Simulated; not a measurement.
# Ca3GeO, PBE: a self-consistent calculation at fixed positions

Program: an electronic-structure code (development build), plane waves with its own PAW datasets. The cell is a slab in vacuum. It was generated, and needn't be a real material.

## Input

Lengths are in Å, energies in eV and positions fractional. Keys for the starting density, mixing and convergence are left out.

```yaml
crystal:
  lattice:
    - [4.751117, 0.0, 0.0]
    - [0.008907, -4.759682, 0.0]
    - [0.0, 0.0, 12.452542]
  atoms:
    - { symbol: Ca, position: [0.940995, 0.016747, 0.083292] }
    - { symbol: Ca, position: [0.995226, 0.46224, 0.289606] }
    - { symbol: Ca, position: [0.488814, 0.983742, 0.279107] }
    - { symbol: Ge, position: [0.512327, 0.504419, 0.10055] }
    - { symbol: O, position: [0.998237, 0.982982, 0.290525] }
kpoints:
  mp_grid: { grid: [4, 4, 1], shift: [0.5, 0.5, 0.0] }
magnetization:
  spin_polarized: false
scf:
  occupations: { method: fermi_dirac }
  lower_state_search: "off"
hamiltonian:
  pseudopotentials: { kind: paw }
  xc: pbe
basis:
  ecutwfc: 420
```

## Result

- Free energy: -10316.0018 eV per cell, -2063.2004 eV per atom (its zero depends on the PAW datasets)
- Energy extrapolated to zero smearing: -10315.9774 eV per cell
- Valence electrons: 50
- k-points at the start of the run: 8
- Spin: not polarised

Electrons near each atom are the smooth valence density's integral over a sphere (radii in Å: Ca 1.40, Ge 1.40, O 0.95). The spheres may overlap, only waves up to 11 Å⁻¹ are summed, and the values aren't ionic charges.

| Atom | Electrons |
|---|---|
| Ca 1 | 8.37 |
| Ca 2 | 8.50 |
| Ca 3 | 8.51 |
| Ge 4 | 12.72 |
| O 5 | 5.60 |

Long-wave Fourier components of the smooth valence density, as its integral over the cell times exp(-iG·r), in electrons:

| h k l | d, Å | Re | Im |
|---|---|---|---|
| 0 0 1 | 12.453 | 13.8 | -37.3 |
| 0 0 2 | 6.226 | -12.3 | -9.84 |
| 0 1 0 | 4.760 | 1.00 | -0.87 |
| 1 0 0 | 4.751 | 0.43 | 3.38 |
| 0 1 1 | 4.446 | -4.85 | -2.45 |
| 0 1 -1 | 4.446 | -3.71 | 1.92 |
| 1 0 1 | 4.439 | -3.90 | 1.36 |
| 1 0 -1 | 4.439 | -7.17 | 4.65 |
| 0 0 3 | 4.151 | 8.36 | -2.71 |
| 0 1 2 | 3.781 | -5.07 | 6.52 |
| 0 1 -2 | 3.781 | -4.89 | -6.48 |
| 1 0 2 | 3.777 | -1.41 | 10.0 |
| 1 0 -2 | 3.777 | -7.32 | -6.74 |
| 1 1 0 | 3.366 | 9.05 | -1.58 |

This state isn't known to be the ground state.
